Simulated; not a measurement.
# Ca2Re2O6, r2SCAN: a self-consistent calculation at fixed positions

Program: an electronic-structure code (development build), plane waves with its own PAW datasets. The cell is a known structure type with other elements put in, at an estimated volume. It was generated, and needn't be a real material.

## Input

Lengths are in Å, energies in eV and positions fractional. Keys for the starting density, mixing and convergence are left out.

```yaml
crystal:
  lattice:
    - [5.54880792, 0.0, 0.0]
    - [-2.77440396, 4.80541916, 0.0]
    - [-2.77440396, 1.60180639, 4.59841279]
  atoms:
    - { symbol: Ca, position: [0.0, 0.0, 0.0] }
    - { symbol: Ca, position: [0.5, 0.5, 0.5] }
    - { symbol: Re, position: [0.2208, 0.7792, 0.6624] }
    - { symbol: Re, position: [0.7208, 0.2792, 0.1624] }
    - { symbol: O, position: [0.3977, 0.0657, 0.8551] }
    - { symbol: O, position: [0.9343, 0.4769, 0.8551] }
    - { symbol: O, position: [0.5231, 0.6023, 0.8551] }
    - { symbol: O, position: [0.4343, 0.1023, 0.3551] }
    - { symbol: O, position: [0.0231, 0.5657, 0.3551] }
    - { symbol: O, position: [0.8977, 0.9769, 0.3551] }
kpoints:
  mp_grid: { grid: [4, 4, 4], shift: [0.0, 0.0, 0.0] }
magnetization:
  spin_polarized: false
scf:
  occupations: { method: fermi_dirac }
  lower_state_search: "off"
hamiltonian:
  pseudopotentials: { kind: paw }
  xc: r2scan
basis:
  ecutwfc: 500
```

## Result

- Free energy: -28821.5016 eV per cell, -2882.1502 eV per atom (its zero depends on the PAW datasets)
- Energy extrapolated to zero smearing: -28821.4006 eV per cell
- Valence electrons: 86
- k-points at the start of the run: 13
- Spin: not polarised

Electrons near each atom are the smooth valence density's integral over a sphere (radii in Å: Ca 1.40, Re 1.40, O 0.95). The spheres may overlap, only waves up to 11 Å⁻¹ are summed, and the values aren't ionic charges.

| Atom | Electrons |
|---|---|
| Ca 1 | 8.63 |
| Ca 2 | 8.63 |
| Re 3 | 14.20 |
| Re 4 | 14.20 |
| O 5 | 5.80 |
| O 6 | 5.80 |
| O 7 | 5.80 |
| O 8 | 5.80 |
| O 9 | 5.80 |
| O 10 | 5.80 |

Long-wave Fourier components of the smooth valence density, as its integral over the cell times exp(-iG·r), in electrons:

| h k l | d, Å | Re | Im |
|---|---|---|---|
| 0 1 1 | 3.943 | -11.3 | -14.1 |
| 1 0 -1 | 3.943 | -11.3 | 14.1 |
| 1 -1 0 | 3.943 | -11.3 | -14.1 |
| 0 1 -1 | 2.802 | 17.6 | -3.73 |
| 1 0 1 | 2.802 | 17.6 | 3.73 |
| 1 -1 -2 | 2.802 | 17.6 | -3.73 |
| 1 1 0 | 2.774 | 15.9 | 0.00 |
| 1 -2 -1 | 2.774 | 15.9 | 0.00 |
| 2 -1 -1 | 2.774 | 15.9 | 0.00 |
| 1 1 1 | 2.376 | 8.69 | -6.73 |
| 1 1 -1 | 2.376 | -8.69 | -6.73 |
| 1 -2 0 | 2.376 | 8.69 | -6.73 |
| 1 -2 -2 | 2.376 | -8.69 | -6.73 |
| 2 -1 0 | 2.376 | -8.69 | 6.73 |

This state isn't known to be the ground state.
